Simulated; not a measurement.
# Zr, PBE0: a self-consistent calculation at fixed positions

Program: an electronic-structure code (development build), plane waves with its own PAW datasets. The system is an isolated atom, molecule or cluster in a periodic box.

## Input

Lengths are in Å, energies in eV and positions fractional. Keys for the starting density, mixing and convergence are left out.

```yaml
crystal:
  lattice:
    - [8.885498, 0.0, 0.0]
    - [0.0, 8.662359, 0.0]
    - [0.0, 0.0, 8.71687]
  atoms:
    - { symbol: Zr, position: [0.5, 0.5, 0.5], spin: 1.4 }
  symmetry: { detect: false, time_reversal: true }
kpoints:
  mp_grid: { grid: [1, 1, 1], shift: [0, 0, 0] }
magnetization:
  spin_polarized: true
scf:
  occupations: { method: gaussian, width: 0.011 }
hamiltonian:
  pseudopotentials: { kind: paw }
  xc: pbe0
basis:
  ecutwfc: 420
```

## Result

- Free energy: -4180.0909 eV per cell, -4180.0909 eV per atom (its zero depends on the PAW datasets)
- Valence electrons: 12
- k-points at the start of the run: 1
- Spin: collinear
- Total spin moment of the cell: about 4.0 μB

Electrons near each atom are the smooth valence density's integral over a sphere (radii in Å: Zr 1.40). The spheres may overlap, only waves up to 11 Å⁻¹ are summed, and the values aren't ionic charges. The spin moments are the program's own, from other spheres that don't overlap.

| Atom | Electrons | Spin moment, μB |
|---|---|---|
| Zr 1 | 10.00 | 3.95 |

Long-wave Fourier components of the smooth valence density, as its integral over the cell times exp(-iG·r), in electrons:

| h k l | d, Å | Re | Im |
|---|---|---|---|
| 1 0 0 | 8.886 | -10.8 | 0.00 |
| 0 0 1 | 8.717 | -10.8 | 0.00 |
| 0 1 0 | 8.662 | -10.8 | 0.00 |
| 1 0 1 | 6.223 | 9.82 | 0.00 |
| 1 0 -1 | 6.223 | 9.84 | 0.00 |
| 1 1 0 | 6.203 | 9.82 | 0.00 |
| 1 -1 0 | 6.203 | 9.81 | 0.00 |
| 0 1 1 | 6.144 | 9.79 | 0.00 |
| 0 1 -1 | 6.144 | 9.77 | 0.00 |
| 1 1 1 | 5.054 | -8.97 | 0.00 |
| 1 1 -1 | 5.054 | -8.97 | 0.00 |
| 1 -1 1 | 5.054 | -9.02 | 0.00 |
| 1 -1 -1 | 5.054 | -8.97 | 0.00 |
| 2 0 0 | 4.443 | 8.43 | 0.00 |

This state isn't known to be the ground state.
